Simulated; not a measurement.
# Cs2PtBr6, HSE06: a self-consistent calculation at fixed positions

Program: an electronic-structure code (development build), plane waves with its own PAW datasets. The cell is a known structure type with other elements put in, at an estimated volume. It was generated, and needn't be a real material.

## Input

Lengths are in Å, energies in eV and positions fractional. Keys for the starting density, mixing and convergence are left out.

```yaml
crystal:
  lattice:
    - [0.0, 5.308089, 5.308089]
    - [5.308089, 0.0, 5.308089]
    - [5.308089, 5.308089, 0.0]
  atoms:
    - { symbol: Cs, position: [0.25, 0.25, 0.25] }
    - { symbol: Cs, position: [0.75, 0.75, 0.75] }
    - { symbol: Pt, position: [0.0, 0.0, 0.0] }
    - { symbol: Br, position: [0.76, 0.24, 0.24] }
    - { symbol: Br, position: [0.24, 0.76, 0.24] }
    - { symbol: Br, position: [0.24, 0.76, 0.76] }
    - { symbol: Br, position: [0.76, 0.24, 0.76] }
    - { symbol: Br, position: [0.24, 0.24, 0.76] }
    - { symbol: Br, position: [0.76, 0.76, 0.24] }
kpoints:
  mp_grid: { grid: [2, 2, 2], shift: [0, 0, 0] }
magnetization:
  spin_polarized: false
scf:
  occupations: { method: gaussian, width: 0.2562 }
hamiltonian:
  pseudopotentials: { kind: paw }
  xc: hse06
basis:
  ecutwfc: 420
```

## Result

The hybrid ran on the mesh above. Its free energy and density were then corrected to a 3×3×3 mesh, by adding the change that a PBE run showed between the two meshes.

- Free energy: -40596.7140 eV per cell, -4510.7460 eV per atom (its zero depends on the PAW datasets)
- Valence electrons: 78
- k-points at the start of the run: 3
- Spin: not polarised

Electrons near each atom are the smooth valence density's integral over a sphere (radii in Å: Cs 1.40, Pt 1.40, Br 1.40). The spheres may overlap, only waves up to 11 Å⁻¹ are summed, and the values aren't ionic charges.

| Atom | Electrons |
|---|---|
| Cs 1 | 6.69 |
| Cs 2 | 6.69 |
| Pt 3 | 16.82 |
| Br 4 | 6.06 |
| Br 5 | 6.06 |
| Br 6 | 6.06 |
| Br 7 | 6.06 |
| Br 8 | 6.06 |
| Br 9 | 6.06 |

Long-wave Fourier components of the smooth valence density, as its integral over the cell times exp(-iG·r), in electrons:

| h k l | d, Å | Re | Im |
|---|---|---|---|
| 0 0 1 | 6.129 | 17.8 | 0.00 |
| 0 1 0 | 6.129 | 17.8 | 0.00 |
| 1 0 0 | 6.129 | 17.8 | 0.00 |
| 1 1 1 | 6.129 | 17.8 | 0.00 |
| 0 1 1 | 5.308 | 13.4 | 0.00 |
| 1 0 1 | 5.308 | 13.4 | 0.00 |
| 1 1 0 | 5.308 | 13.4 | 0.00 |
| 1 2 1 | 3.753 | 13.3 | 0.00 |
| 2 1 1 | 3.753 | 13.3 | 0.00 |
| 0 1 -1 | 3.753 | 13.3 | 0.00 |
| 1 0 -1 | 3.753 | 13.3 | 0.00 |
| 1 1 2 | 3.753 | 13.3 | 0.00 |
| 1 -1 0 | 3.753 | 13.3 | 0.00 |
| 0 1 2 | 3.201 | 11.0 | 0.00 |

This state isn't known to be the ground state.
